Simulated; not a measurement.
# B6Ni3Yb2, r2SCAN: a self-consistent calculation at fixed positions

Program: an electronic-structure code (development build), plane waves with its own PAW datasets. The cell is a known structure type with other elements put in, at an estimated volume. It was generated, and needn't be a real material.

## Input

Lengths are in Å, energies in eV and positions fractional. Keys for the starting density, mixing and convergence are left out.

```yaml
crystal:
  lattice:
    - [3.839233, 4.339893, 0.0]
    - [3.839233, -4.339893, 0.0]
    - [0.0, 0.0, -3.460844]
  atoms:
    - { symbol: B, position: [0.391, 0.077, 0.5] }
    - { symbol: B, position: [0.609, 0.923, 0.5] }
    - { symbol: B, position: [0.077, 0.391, 0.5] }
    - { symbol: B, position: [0.923, 0.609, 0.5] }
    - { symbol: Ni, position: [0.0, 0.0, 0.5] }
    - { symbol: B, position: [0.376, 0.376, 0.5] }
    - { symbol: B, position: [0.624, 0.624, 0.5] }
    - { symbol: Ni, position: [0.223, 0.223, 0.0] }
    - { symbol: Ni, position: [0.777, 0.777, 0.0] }
    - { symbol: Yb, position: [0.2768, 0.7232, 0.0] }
    - { symbol: Yb, position: [0.7232, 0.2768, 0.0] }
kpoints:
  mp_grid: { grid: [3, 3, 5], shift: [0.0, 0.0, 0.0] }
magnetization:
  spin_polarized: false
scf:
  occupations: { method: fermi_dirac }
  lower_state_search: standard
hamiltonian:
  pseudopotentials: { kind: paw }
  xc: r2scan
basis:
  ecutwfc: 500
```

## Result

- Free energy: -46092.4575 eV per cell, -4190.2234 eV per atom (its zero depends on the PAW datasets)
- Energy extrapolated to zero smearing: -46092.2975 eV per cell
- Valence electrons: 120
- k-points at the start of the run: 12
- Spin: not polarised

Electrons near each atom are the smooth valence density's integral over a sphere (radii in Å: B 1.15, Ni 1.38, Yb 1.40). The spheres may overlap, only waves up to 11 Å⁻¹ are summed, and the values aren't ionic charges.

| Atom | Electrons |
|---|---|
| B 1 | 3.24 |
| B 2 | 3.24 |
| B 3 | 3.24 |
| B 4 | 3.24 |
| Ni 5 | 18.02 |
| B 6 | 3.27 |
| B 7 | 3.27 |
| Ni 8 | 18.30 |
| Ni 9 | 18.30 |
| Yb 10 | 22.14 |
| Yb 11 | 22.14 |

Long-wave Fourier components of the smooth valence density, as its integral over the cell times exp(-iG·r), in electrons:

| h k l | d, Å | Re | Im |
|---|---|---|---|
| 0 1 0 | 5.751 | 12.1 | 0.00 |
| 1 0 0 | 5.751 | 12.1 | 0.00 |
| 1 -1 0 | 4.340 | 10.8 | 0.00 |
| 1 1 0 | 3.839 | 16.6 | 0.00 |
| 0 0 1 | 3.461 | 39.8 | 0.00 |
| 0 1 1 | 2.965 | -12.7 | 0.00 |
| 0 1 -1 | 2.965 | -12.7 | 0.00 |
| 1 0 1 | 2.965 | -12.7 | 0.00 |
| 1 0 -1 | 2.965 | -12.7 | 0.00 |
| 0 2 0 | 2.876 | -39.8 | 0.00 |
| 2 0 0 | 2.876 | -39.8 | 0.00 |
| 1 -2 0 | 2.707 | 29.9 | 0.00 |
| 2 -1 0 | 2.707 | 29.9 | 0.00 |
| 1 -1 1 | 2.706 | -16.5 | 0.00 |

This state isn't known to be the ground state.
